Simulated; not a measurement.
# H4PtNa2, r2SCAN: a self-consistent calculation at fixed positions

Program: an electronic-structure code (development build), plane waves with its own PAW datasets. The cell is strained, with displaced atoms. It was generated, and needn't be a real material.

## Input

Lengths are in Å, energies in eV and positions fractional. Keys for the starting density, mixing and convergence are left out.

```yaml
crystal:
  lattice:
    - [-2.644901, 2.661164, 3.474206]
    - [2.653158, -2.649396, 3.471486]
    - [2.664305, 2.668801, -3.465087]
  atoms:
    - { symbol: H, position: [0.214727, 0.2147, 0.412083] }
    - { symbol: H, position: [0.208829, 0.790236, 0.014898] }
    - { symbol: H, position: [0.791914, 0.786199, 0.576945] }
    - { symbol: H, position: [0.780907, 0.211144, 0.996987] }
    - { symbol: Pt, position: [0.002159, 0.00815, 0.001216] }
    - { symbol: Na, position: [0.734017, 0.237165, 0.495876] }
    - { symbol: Na, position: [0.246245, 0.745458, 0.494295] }
kpoints:
  mp_grid: { grid: [4, 4, 5], shift: [0.5, 0.5, 0.5] }
magnetization:
  spin_polarized: false
scf:
  occupations: { method: fermi_dirac, width: 0.038 }
  lower_state_search: "off"
hamiltonian:
  pseudopotentials: { kind: paw }
  xc: r2scan
basis:
  ecutwfc: 500
```

## Result

- Free energy: -15580.7085 eV per cell, -2225.8155 eV per atom (its zero depends on the PAW datasets)
- Energy extrapolated to zero smearing: -15580.7085 eV per cell
- Valence electrons: 40
- k-points at the start of the run: 40
- Spin: not polarised

Electrons near each atom are the smooth valence density's integral over a sphere (radii in Å: H 0.66, Pt 1.40, Na 1.40). The spheres may overlap, only waves up to 11 Å⁻¹ are summed, and the values aren't ionic charges.

| Atom | Electrons |
|---|---|
| H 1 | 0.77 |
| H 2 | 0.74 |
| H 3 | 0.74 |
| H 4 | 0.74 |
| Pt 5 | 17.58 |
| Na 6 | 8.22 |
| Na 7 | 8.21 |

Long-wave Fourier components of the smooth valence density, as the integral over the cell of the density times exp(-iG·r), in electrons:

| h k l | d, Å | Re | Im |
|---|---|---|---|
| 1 0 0 | 4.235 | 14.1 | -0.22 |
| 0 1 0 | 4.227 | 15.1 | -0.69 |
| 0 1 -1 | 4.221 | 14.2 | -0.63 |
| 1 0 -1 | 4.217 | 15.5 | -0.06 |
| 0 0 1 | 3.778 | -1.24 | -0.66 |
| 1 -1 0 | 3.751 | -1.32 | 0.31 |
| 1 1 -1 | 3.473 | 1.46 | -1.91 |
| 1 -1 1 | 2.665 | 19.9 | 0.74 |
| 1 -1 -1 | 2.659 | 20.0 | 0.12 |
| 1 1 0 | 2.562 | 21.5 | 0.91 |
| 1 1 -2 | 2.552 | 21.6 | 0.45 |
| 2 0 -1 | 2.549 | 21.5 | 0.79 |
| 0 2 -1 | 2.547 | 21.4 | 0.04 |
| 1 0 1 | 2.262 | 7.50 | -0.15 |

This state isn't known to be the ground state.
